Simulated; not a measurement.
# Cm2Cl6, PBE: a self-consistent calculation at fixed positions

Program: an electronic-structure code (development build), plane waves with its own PAW datasets. The cell is a known structure type with other elements put in, then strained and with its atoms displaced. It was generated, and needn't be a real material.

## Input

Lengths are in Å, energies in eV and positions fractional. Keys for the starting density, mixing and convergence are left out.

```yaml
crystal:
  lattice:
    - [3.545115, 6.593695, -0.037469]
    - [-4.021347, 6.868647, -0.171565]
    - [0.074221, -0.066799, 4.185885]
  atoms:
    - { symbol: Cm, position: [0.346801, 0.365384, 0.319517] }
    - { symbol: Cm, position: [0.717376, 0.624289, 0.728161] }
    - { symbol: Cl, position: [0.359895, 0.936439, 0.242466] }
    - { symbol: Cl, position: [0.084872, 0.30975, 0.703747] }
    - { symbol: Cl, position: [0.676004, 0.408733, 0.303323] }
    - { symbol: Cl, position: [0.642746, 0.097264, 0.752047] }
    - { symbol: Cl, position: [0.920916, 0.678812, 0.274115] }
    - { symbol: Cl, position: [0.285871, 0.597971, 0.698403] }
kpoints:
  mp_grid: { grid: [3, 3, 4], shift: [0.0, 0.0, 0.5] }
magnetization:
  spin_polarized: false
scf:
  occupations: { method: fermi_dirac }
  lower_state_search: "off"
hamiltonian:
  pseudopotentials: { kind: paw }
  xc: pbe
basis:
  ecutwfc: 420
```

## Result

- Free energy: -38869.8820 eV per cell, -4858.7353 eV per atom (its zero depends on the PAW datasets)
- Energy extrapolated to zero smearing: -38869.1257 eV per cell
- Valence electrons: 78
- k-points at the start of the run: 18
- Spin: not polarised

Electrons near each atom are the smooth valence density's integral over a sphere (radii in Å: Cm 1.40, Cl 1.28). The spheres may overlap, only waves up to 11 Å⁻¹ are summed, and the values aren't ionic charges.

| Atom | Electrons |
|---|---|
| Cm 1 | 15.56 |
| Cm 2 | 15.40 |
| Cl 3 | 6.13 |
| Cl 4 | 6.26 |
| Cl 5 | 6.31 |
| Cl 6 | 6.17 |
| Cl 7 | 6.27 |
| Cl 8 | 6.42 |

Long-wave Fourier components of the smooth valence density, as its integral over the cell times exp(-iG·r), in electrons:

| h k l | d, Å | Re | Im |
|---|---|---|---|
| 0 1 0 | 6.789 | -25.3 | -1.82 |
| 1 1 0 | 6.716 | -14.0 | 3.04 |
| 1 0 0 | 6.390 | -12.9 | 1.73 |
| 0 0 1 | 4.183 | -12.1 | 0.87 |
| 1 2 0 | 3.976 | 14.0 | -4.71 |
| 1 -1 0 | 3.774 | 11.5 | -6.29 |
| 2 1 0 | 3.736 | 9.29 | -7.18 |
| 0 1 -1 | 3.635 | 15.8 | 4.33 |
| 1 1 -1 | 3.598 | -9.74 | -0.35 |
| 1 0 1 | 3.523 | -11.8 | 6.95 |
| 1 1 1 | 3.504 | 11.8 | -6.21 |
| 0 1 1 | 3.491 | -0.30 | 1.81 |
| 1 0 -1 | 3.477 | 16.0 | -1.64 |
| 0 2 0 | 3.395 | 0.93 | -1.47 |

This state isn't known to be the ground state.
